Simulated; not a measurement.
# Mn2W2O8, a composed functional: a self-consistent calculation at fixed positions

Program: an electronic-structure code (development build), plane waves with its own PAW datasets. The cell is strained, with displaced atoms. It was generated, and needn't be a real material.

## Input

Lengths are in Å, energies in eV and positions fractional. Keys for the starting density, mixing and convergence are left out.

```yaml
crystal:
  lattice:
    - [4.926505, 0.002882, -0.023152]
    - [0.003439, 5.817706, -0.01152]
    - [-0.125414, -0.01005, 5.07531]
  atoms:
    - { symbol: Mn, position: [0.505112, 0.683223, 0.247164] }
    - { symbol: Mn, position: [0.499038, 0.319426, 0.751759] }
    - { symbol: W, position: [0.001926, 0.183171, 0.255817] }
    - { symbol: W, position: [0.004559, 0.820112, 0.754274] }
    - { symbol: O, position: [0.209039, 0.099065, 0.945423] }
    - { symbol: O, position: [0.793483, 0.096303, 0.554287] }
    - { symbol: O, position: [0.789782, 0.897373, 0.063839] }
    - { symbol: O, position: [0.208526, 0.898324, 0.443265] }
    - { symbol: O, position: [0.241752, 0.372342, 0.397747] }
    - { symbol: O, position: [0.747932, 0.371432, 0.102895] }
    - { symbol: O, position: [0.749211, 0.626479, 0.606275] }
    - { symbol: O, position: [0.24633, 0.631547, 0.889308] }
kpoints:
  mp_grid: { grid: [4, 3, 4], shift: [0.5, 0.5, 0.0] }
magnetization:
  spin_polarized: false
scf:
  occupations: { method: fermi_dirac }
  lower_state_search: "off"
hamiltonian:
  pseudopotentials: { kind: paw }
  xc: { exchange: pbe, correlation: none }
total_charge: 2
basis:
  ecutwfc: 420
```

## Result

- Free energy: -32761.7699 eV per cell, -2730.1475 eV per atom (its zero depends on the PAW datasets)
- Energy extrapolated to zero smearing: -32761.4696 eV per cell
- Valence electrons: 104
- k-points at the start of the run: 24
- Spin: not polarised

Electrons near each atom are the smooth valence density's integral over a sphere (radii in Å: Mn 1.40, W 1.40, O 0.95). The spheres may overlap, only waves up to 11 Å⁻¹ are summed, and the values aren't ionic charges.

| Atom | Electrons |
|---|---|
| Mn 1 | 13.77 |
| Mn 2 | 13.76 |
| W 3 | 13.28 |
| W 4 | 13.25 |
| O 5 | 5.66 |
| O 6 | 5.67 |
| O 7 | 5.65 |
| O 8 | 5.66 |
| O 9 | 5.72 |
| O 10 | 5.66 |
| O 11 | 5.65 |
| O 12 | 5.73 |

Long-wave Fourier components of the smooth valence density, as its integral over the cell times exp(-iG·r), in electrons:

| h k l | d, Å | Re | Im |
|---|---|---|---|
| 0 1 0 | 5.818 | 1.11 | 0.29 |
| 0 0 1 | 5.075 | 0.05 | -0.05 |
| 1 0 0 | 4.924 | 1.39 | -0.06 |
| 0 1 -1 | 3.832 | -0.28 | 0.90 |
| 0 1 1 | 3.817 | 0.05 | 0.07 |
| 1 1 0 | 3.761 | 20.2 | -0.58 |
| 1 -1 0 | 3.757 | 20.7 | -0.14 |
| 1 0 -1 | 3.587 | -1.60 | 0.23 |
| 1 0 1 | 3.483 | 0.21 | 0.00 |
| 1 1 -1 | 3.058 | 31.5 | -0.83 |
| 1 -1 -1 | 3.049 | -31.4 | -0.56 |
| 1 -1 1 | 2.991 | 29.7 | -1.38 |
| 1 1 1 | 2.986 | -29.5 | 1.21 |
| 0 2 0 | 2.909 | -17.5 | 0.57 |

This state isn't known to be the ground state.
